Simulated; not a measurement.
# Fe4F2P4, PBE: a self-consistent calculation at fixed positions

Program: an electronic-structure code (development build), plane waves with its own PAW datasets. The cell is a known structure type with other elements put in, at an estimated volume. It was generated, and needn't be a real material.

## Input

Lengths are in Å, energies in eV and positions fractional. Keys for the starting density, mixing and convergence are left out.

```yaml
crystal:
  lattice:
    - [0.0, 3.411458, 0.0]
    - [6.822916, 0.0, 0.0]
    - [1.705729, 1.705729, -5.526739]
  atoms:
    - { symbol: Fe, position: [0.75, 0.125, 0.5] }
    - { symbol: Fe, position: [0.75, 0.625, 0.5] }
    - { symbol: Fe, position: [0.25, 0.375, 0.5] }
    - { symbol: Fe, position: [0.25, 0.875, 0.5] }
    - { symbol: F, position: [0.0, 0.0, 0.0] }
    - { symbol: F, position: [0.0, 0.5, 0.0] }
    - { symbol: P, position: [0.3456, 0.1728, 0.3088] }
    - { symbol: P, position: [0.3456, 0.6728, 0.3088] }
    - { symbol: P, position: [0.6544, 0.3272, 0.6912] }
    - { symbol: P, position: [0.6544, 0.8272, 0.6912] }
kpoints:
  mp_grid: { grid: [6, 3, 3], shift: [0.5, 0.0, 0.5] }
magnetization:
  spin_polarized: true
  magnetic_field: 152.91
scf:
  occupations: { method: fermi_dirac, width: 0.0753 }
hamiltonian:
  pseudopotentials: { kind: paw }
  xc: pbe
basis:
  ecutwfc: 420
```

## Result

- Free energy: -22555.4917 eV per cell, -2255.5492 eV per atom (its zero depends on the PAW datasets)
- Energy extrapolated to zero smearing: -22555.4100 eV per cell
- Valence electrons: 98
- k-points at the start of the run: 27
- Spin: collinear
- Total spin moment of the cell: about 0.4 μB

Electrons near each atom are the smooth valence density's integral over a sphere (radii in Å: Fe 1.40, F 0.96, P 1.39). The spheres may overlap, only waves up to 11 Å⁻¹ are summed, and the values aren't ionic charges. The spin moments are the program's own, from other spheres that don't overlap.

| Atom | Electrons | Spin moment, μB |
|---|---|---|
| Fe 1 | 17.54 | 0.07 |
| Fe 2 | 17.54 | 0.07 |
| Fe 3 | 17.54 | 0.07 |
| Fe 4 | 17.54 | 0.07 |
| F 5 | 6.57 | 0.01 |
| F 6 | 6.57 | 0.01 |
| P 7 | 5.93 | 0.00 |
| P 8 | 5.93 | 0.00 |
| P 9 | 5.93 | 0.00 |
| P 10 | 5.93 | 0.00 |

Long-wave Fourier components of the smooth valence density, as its integral over the cell times exp(-iG·r), in electrons:

| h k l | d, Å | Re | Im |
|---|---|---|---|
| 0 0 1 | 5.527 | -49.5 | 0.00 |
| 0 2 0 | 3.260 | 7.13 | 0.00 |
| 0 2 1 | 3.260 | 7.13 | 0.00 |
| 1 0 0 | 3.260 | 7.13 | 0.00 |
| 1 0 1 | 3.260 | 7.13 | 0.00 |
| 0 0 2 | 2.763 | 50.5 | 0.00 |
| 0 2 2 | 2.503 | 14.3 | 0.00 |
| 0 2 -1 | 2.503 | 14.3 | 0.00 |
| 1 0 2 | 2.503 | 14.3 | 0.00 |
| 1 0 -1 | 2.503 | 14.3 | 0.00 |
| 1 2 1 | 2.412 | -26.5 | 0.00 |
| 1 -2 0 | 2.412 | -26.5 | 0.00 |
| 1 2 0 | 2.211 | 44.4 | 0.00 |
| 1 2 2 | 2.211 | 44.4 | 0.00 |

This state isn't known to be the ground state.
